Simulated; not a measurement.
# H10Hf5, r2SCAN: a self-consistent calculation at fixed positions

Program: an electronic-structure code (development build), plane waves with its own PAW datasets. The cell is a slab in vacuum. It was generated, and needn't be a real material.

## Input

Lengths are in Å, energies in eV and positions fractional. Keys for the starting density, mixing and convergence are left out.

```yaml
crystal:
  lattice:
    - [3.354353, 0.0, 0.0]
    - [-1.406891, -2.864709, 0.0]
    - [0.0, 0.0, 29.13781291]
  atoms:
    - { symbol: H, position: [0.799317, 0.187799, 0.29171716] }
    - { symbol: H, position: [0.201304, 0.737914, 0.38308557] }
    - { symbol: H, position: [0.498737, 0.352575, 0.47006419] }
    - { symbol: H, position: [0.99711, 0.059622, 0.5670969] }
    - { symbol: H, position: [0.221108, 0.550463, 0.66055992] }
    - { symbol: H, position: [0.518783, 0.441337, 0.32749344] }
    - { symbol: H, position: [0.972298, 0.152691, 0.42933413] }
    - { symbol: H, position: [0.2034, 0.69089, 0.52163733] }
    - { symbol: H, position: [0.59977, 0.300996, 0.60285024] }
    - { symbol: H, position: [0.948565, 0.892077, 0.70828284] }
    - { symbol: Hf, position: [0.145937, 0.784058, 0.30631648] }
    - { symbol: Hf, position: [0.49828, 0.398158, 0.41248922] }
    - { symbol: Hf, position: [0.838359, 0.990695, 0.49944785] }
    - { symbol: Hf, position: [0.286328, 0.672263, 0.58305734] }
    - { symbol: Hf, position: [0.64229, 0.291177, 0.66781628] }
kpoints:
  mp_grid: { grid: [6, 6, 1], shift: [0.0, 0.0, 0.0] }
magnetization:
  spin_polarized: false
scf:
  occupations: { method: fermi_dirac, width: 0.02 }
  lower_state_search: "off"
hamiltonian:
  pseudopotentials: { kind: paw }
  xc: r2scan
efield:
  axis: 3
  dipole_correction: true
basis:
  ecutwfc: 500
```

## Result

- Free energy: -78827.9688 eV per cell, -5255.1979 eV per atom (its zero depends on the PAW datasets)
- Energy extrapolated to zero smearing: -78827.9670 eV per cell
- Valence electrons: 140
- k-points at the start of the run: 20
- Spin: not polarised

Electrons near each atom are the smooth valence density's integral over a sphere (radii in Å: H 0.66, Hf 1.40). The spheres may overlap, only waves up to 11 Å⁻¹ are summed, and the values aren't ionic charges.

| Atom | Electrons |
|---|---|
| H 1 | 0.76 |
| H 2 | 0.71 |
| H 3 | 0.82 |
| H 4 | 0.80 |
| H 5 | 0.80 |
| H 6 | 0.73 |
| H 7 | 0.82 |
| H 8 | 0.81 |
| H 9 | 0.80 |
| H 10 | 0.64 |
| Hf 11 | 24.00 |
| Hf 12 | 24.34 |
| Hf 13 | 24.20 |
| Hf 14 | 24.39 |
| Hf 15 | 24.15 |

Long-wave Fourier components of the smooth valence density, as its integral over the cell times exp(-iG·r), in electrons:

| h k l | d, Å | Re | Im |
|---|---|---|---|
| 0 0 1 | 29.138 | -98.9 | -2.66 |
| 0 0 2 | 14.569 | 18.3 | -4.38 |
| 0 0 3 | 9.713 | 25.4 | 11.6 |
| 0 0 4 | 7.285 | -10.2 | -4.02 |
| 0 0 5 | 5.828 | -17.8 | -12.4 |
| 0 0 6 | 4.856 | 12.0 | 14.7 |
| 0 0 7 | 4.162 | 17.9 | 4.59 |
| 0 0 8 | 3.642 | -27.4 | -23.5 |
| 0 0 9 | 3.237 | -3.06 | 16.2 |
| 1 0 0 | 3.011 | -11.7 | -3.06 |
| 1 0 1 | 2.995 | -5.28 | -12.3 |
| 1 0 -1 | 2.995 | 26.0 | 10.3 |
| 1 0 2 | 2.949 | 2.56 | 12.1 |
| 1 0 -2 | 2.949 | -9.09 | 4.84 |

This state isn't known to be the ground state.
